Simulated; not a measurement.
# FeS3Rh, ωPBEh: a self-consistent calculation at fixed positions

Program: an electronic-structure code (development build), plane waves with its own PAW datasets. The cell is a crystal's, with a point defect. It was generated, and needn't be a real material.

## Input

Lengths are in Å, energies in eV and positions fractional. Keys for the starting density, mixing and convergence are left out.

```yaml
crystal:
  lattice:
    - [4.179729, -0.001626, 0.003053]
    - [-0.001626, 4.170937, 0.001548]
    - [0.003053, 0.001548, 4.17472]
  atoms:
    - { symbol: Fe, position: [0.426773, 0.456238, 0.488285], spin: 4.0 }
    - { symbol: S, position: [0.48475, 0.526957, 0.99793] }
    - { symbol: S, position: [0.996713, 0.460998, 0.506953] }
    - { symbol: S, position: [0.536523, 0.9986, 0.466459] }
    - { symbol: Rh, position: [0.00609, 0.991069, 0.948969], spin: 1.0 }
kpoints:
  mp_grid: { grid: [4, 4, 4], shift: [0, 0, 0] }
magnetization:
  spin_polarized: true
scf:
  occupations: { method: fermi_dirac }
hamiltonian:
  pseudopotentials: { kind: paw }
  xc: wpbeh
basis:
  ecutwfc: 420
```

## Result

- Free energy: -13586.6455 eV per cell, -2717.3291 eV per atom (its zero depends on the PAW datasets)
- Energy extrapolated to zero smearing: -13586.6102 eV per cell
- Valence electrons: 51
- k-points at the start of the run: 36
- Spin: collinear
- Total spin moment of the cell: about 0.4 μB

Electrons near each atom are the smooth valence density's integral over a sphere (radii in Å: Fe 1.40, S 1.32, Rh 1.40). The spheres may overlap, only waves up to 11 Å⁻¹ are summed, and the values aren't ionic charges. The spin moments are the program's own, from other spheres that don't overlap.

| Atom | Electrons | Spin moment, μB |
|---|---|---|
| Fe 1 | 17.62 | 1.39 |
| S 2 | 5.57 | -0.04 |
| S 3 | 6.02 | 0.07 |
| S 4 | 5.62 | 0.03 |
| Rh 5 | 15.80 | -1.33 |

Long-wave Fourier components of the smooth valence density, as its integral over the cell times exp(-iG·r), in electrons:

| h k l | d, Å | Re | Im |
|---|---|---|---|
| 1 0 0 | 4.180 | -2.48 | -5.82 |
| 0 0 1 | 4.175 | -4.44 | 2.59 |
| 0 1 0 | 4.171 | -3.31 | -3.10 |
| 1 0 1 | 2.956 | 17.4 | 8.57 |
| 1 -1 0 | 2.954 | 19.2 | 2.97 |
| 0 1 1 | 2.952 | 17.9 | 8.18 |
| 1 0 -1 | 2.952 | 17.6 | -0.79 |
| 1 1 0 | 2.951 | 16.6 | 7.62 |
| 0 1 -1 | 2.950 | 18.7 | 1.23 |
| 1 -1 1 | 2.412 | 3.50 | -0.67 |
| 1 1 1 | 2.412 | 6.15 | -4.21 |
| 1 -1 -1 | 2.411 | 2.57 | -5.21 |
| 1 1 -1 | 2.408 | 5.03 | -9.12 |
| 2 0 0 | 2.090 | 15.2 | 6.21 |

This state isn't known to be the ground state. A hybrid can settle in a wrong state on a partly filled d or f shell, so these values are doubtful.
